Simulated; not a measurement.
# TlSi, PBE0: a self-consistent calculation at fixed positions

Program: an electronic-structure code (development build), plane waves with its own PAW datasets. The cell is a known structure type with other elements put in, then strained and with its atoms displaced. It was generated, and needn't be a real material.

## Input

Lengths are in Å, energies in eV and positions fractional. Keys for the starting density, mixing and convergence are left out.

```yaml
crystal:
  lattice:
    - [4.254704, 0.0149, 0.004549]
    - [0.0149, 4.270548, 0.002046]
    - [0.004549, 0.002046, 4.266736]
  atoms:
    - { symbol: Tl, position: [0.011131, 0.933921, 0.968401] }
    - { symbol: Si, position: [0.559934, 0.519137, 0.508381] }
kpoints:
  mp_grid: { grid: [3, 3, 3], shift: [0, 0, 0] }
magnetization:
  spin_polarized: false
scf:
  occupations: { method: fermi_dirac }
hamiltonian:
  pseudopotentials: { kind: paw }
  xc: pbe0
basis:
  ecutwfc: 420
```

## Result

The hybrid ran on the mesh above. Its free energy and density were then corrected to a 4×4×4 mesh, by adding the change that a PBE run showed between the two meshes.

- Free energy: -12078.2666 eV per cell, -6039.1333 eV per atom (its zero depends on the PAW datasets)
- Valence electrons: 17
- k-points at the start of the run: 14
- Spin: not polarised

Electrons near each atom are the smooth valence density's integral over a sphere (radii in Å: Tl 1.40, Si 1.40). The spheres may overlap, only waves up to 11 Å⁻¹ are summed, and the values aren't ionic charges.

| Atom | Electrons |
|---|---|
| Tl 1 | 11.11 |
| Si 2 | 2.54 |

Long-wave Fourier components of the smooth valence density, as its integral over the cell times exp(-iG·r), in electrons:

| h k l | d, Å | Re | Im |
|---|---|---|---|
| 0 1 0 | 4.271 | 6.44 | 3.99 |
| 0 0 1 | 4.267 | 7.04 | 1.92 |
| 1 0 0 | 4.255 | 7.33 | 0.08 |
| 1 1 0 | 3.025 | 7.36 | 1.90 |
| 0 1 1 | 3.020 | 6.58 | 3.83 |
| 0 1 -1 | 3.017 | 7.69 | 1.42 |
| 1 0 1 | 3.016 | 7.66 | 0.51 |
| 1 0 -1 | 3.010 | 7.50 | -2.12 |
| 1 -1 0 | 3.004 | 6.98 | -3.44 |
| 1 1 1 | 2.470 | 4.35 | 3.01 |
| 1 1 -1 | 2.465 | 5.05 | 0.95 |
| 1 -1 1 | 2.457 | 4.85 | -1.43 |
| 1 -1 -1 | 2.455 | 3.84 | -3.34 |
| 0 2 0 | 2.135 | 3.10 | 3.16 |

This state isn't known to be the ground state.
